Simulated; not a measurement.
# CdSe, r2SCAN: a self-consistent calculation at fixed positions

Program: an electronic-structure code (development build), plane waves with its own PAW datasets. The cell is a known structure type with other elements put in, then strained and with its atoms displaced. It was generated, and needn't be a real material.

## Input

Lengths are in Å, energies in eV and positions fractional. Keys for the starting density, mixing and convergence are left out.

```yaml
crystal:
  lattice:
    - [-0.04149, 3.11143, 3.062697]
    - [3.063524, 0.028712, 2.992495]
    - [3.187191, 3.164896, -0.094955]
  atoms:
    - { symbol: Cd, position: [0.002278, 0.990075, 0.999327] }
    - { symbol: Se, position: [0.241168, 0.281955, 0.221525] }
kpoints:
  mp_grid: { grid: [5, 5, 5], shift: [0.0, 0.5, 0.5] }
magnetization:
  spin_polarized: false
scf:
  occupations: { method: cold, width: 0.0133 }
  lower_state_search: "off"
hamiltonian:
  pseudopotentials: { kind: paw }
  xc: r2scan
basis:
  ecutwfc: 500
```

## Result

- Free energy: -13747.6932 eV per cell, -6873.8466 eV per atom (its zero depends on the PAW datasets)
- Energy extrapolated to zero smearing: -13747.6932 eV per cell
- Valence electrons: 36
- k-points at the start of the run: 63
- Spin: not polarised

Electrons near each atom are the smooth valence density's integral over a sphere (radii in Å: Cd 1.40, Se 1.40). The spheres may overlap, only waves up to 11 Å⁻¹ are summed, and the values aren't ionic charges.

| Atom | Electrons |
|---|---|
| Cd 1 | 18.68 |
| Se 2 | 15.08 |

Long-wave Fourier components of the smooth valence density, as its integral over the cell times exp(-iG·r), in electrons:

| h k l | d, Å | Re | Im |
|---|---|---|---|
| 0 0 1 | 3.700 | 17.3 | -12.0 |
| 1 0 0 | 3.618 | 15.6 | -12.4 |
| 1 1 1 | 3.553 | 14.4 | 12.8 |
| 0 1 0 | 3.510 | 12.3 | -10.8 |
| 0 1 1 | 3.142 | 2.59 | 1.17 |
| 1 0 1 | 3.123 | 2.93 | -2.76 |
| 1 1 0 | 3.072 | 2.70 | 2.27 |
| 1 0 -1 | 2.257 | 19.3 | -1.26 |
| 1 1 2 | 2.244 | 19.0 | 2.41 |
| 0 1 -1 | 2.198 | 18.2 | -2.52 |
| 1 -1 0 | 2.187 | 18.4 | 1.33 |
| 2 1 1 | 2.182 | 18.7 | 1.14 |
| 1 2 1 | 2.141 | 18.2 | -0.21 |
| 0 1 2 | 1.933 | 7.70 | 7.99 |

This state isn't known to be the ground state.
